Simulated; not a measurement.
# F6Mo2, PBEsol +U: a self-consistent calculation at fixed positions

Program: an electronic-structure code (development build), plane waves with its own PAW datasets. The cell matches entry 4124659 of the Crystallography Open Database, at 1.002 times its volume per atom.

## Input

Lengths are in Å, energies in eV and positions fractional. Keys for the starting density, mixing and convergence are left out.

```yaml
crystal:
  lattice:
    - [2.395055, -4.628443, 0.0]
    - [2.395055, -1.694541, -4.30709]
    - [5.669752, 0.0, 0.0]
  atoms:
    - { symbol: F, position: [0.38, 0.75, 0.75], spin: 0.0 }
    - { symbol: F, position: [0.12, 0.38, 0.75], spin: 0.0 }
    - { symbol: F, position: [0.75, 0.12, 0.75], spin: 0.0 }
    - { symbol: F, position: [0.62, 0.25, 0.25], spin: 0.0 }
    - { symbol: F, position: [0.88, 0.62, 0.25], spin: 0.0 }
    - { symbol: F, position: [0.25, 0.88, 0.25], spin: 0.0 }
    - { symbol: Mo, position: [0.0, 0.0, 0.0], spin: 2.0 }
    - { symbol: Mo, position: [0.5, 0.5, 0.5], spin: -2.0 }
kpoints:
  mp_grid: { grid: [4, 4, 4], shift: [0.0, 0.0, 0.5] }
magnetization:
  spin_polarized: true
  magnetic_field: 10.14
scf:
  occupations: { method: cold, width: 0.1046 }
hamiltonian:
  pseudopotentials: { kind: paw }
  xc: pbesol
  hubbard:
    projectors: all-electron-ortho-atomic
    sites: [{ species: Mo, l: d, u_eff: 1.02 }]
basis:
  ecutwfc: 420
```

## Result

- Free energy: -14596.9434 eV per cell, -1824.6179 eV per atom (its zero depends on the PAW datasets)
- Energy extrapolated to zero smearing: -14596.9434 eV per cell
- Valence electrons: 70
- k-points at the start of the run: 32 (the crystal's symmetry wasn't imposed)
- Spin: collinear
- Total spin moment of the cell: about 0.0 μB

Electrons near each atom are the smooth valence density's integral over a sphere (radii in Å: F 0.96, Mo 1.40). The spheres may overlap, only waves up to 11 Å⁻¹ are summed, and the values aren't ionic charges. The spin moments are the program's own, from other spheres that don't overlap.

| Atom | Electrons | Spin moment, μB |
|---|---|---|
| F 1 | 6.74 | 0.00 |
| F 2 | 6.74 | 0.00 |
| F 3 | 6.74 | 0.00 |
| F 4 | 6.74 | 0.00 |
| F 5 | 6.74 | 0.00 |
| F 6 | 6.74 | 0.00 |
| Mo 7 | 12.78 | 1.61 |
| Mo 8 | 12.78 | -1.61 |

Long-wave Fourier components of the smooth valence density, as its integral over the cell times exp(-iG·r), in electrons:

| h k l | d, Å | Re | Im |
|---|---|---|---|
| 1 1 0 | 3.825 | 22.9 | 0.00 |
| 0 1 1 | 3.825 | 22.9 | 0.00 |
| 1 0 1 | 3.825 | 22.9 | 0.00 |
| 0 1 -1 | 2.816 | 10.4 | 0.00 |
| 1 0 -1 | 2.816 | 10.4 | 0.00 |
| 1 1 2 | 2.816 | 10.4 | 0.00 |
| 1 -1 0 | 2.606 | -1.16 | 0.00 |
| 1 2 1 | 2.606 | -1.16 | 0.00 |
| 2 1 1 | 2.606 | -1.16 | 0.00 |
| 0 0 2 | 2.403 | -16.4 | 0.00 |
| 1 -1 1 | 2.291 | -22.2 | 0.00 |
| 1 2 0 | 2.291 | 22.2 | 0.00 |
| 1 -1 -1 | 2.291 | 22.2 | 0.00 |
| 2 1 0 | 2.291 | -22.2 | 0.00 |

This state isn't known to be the ground state.
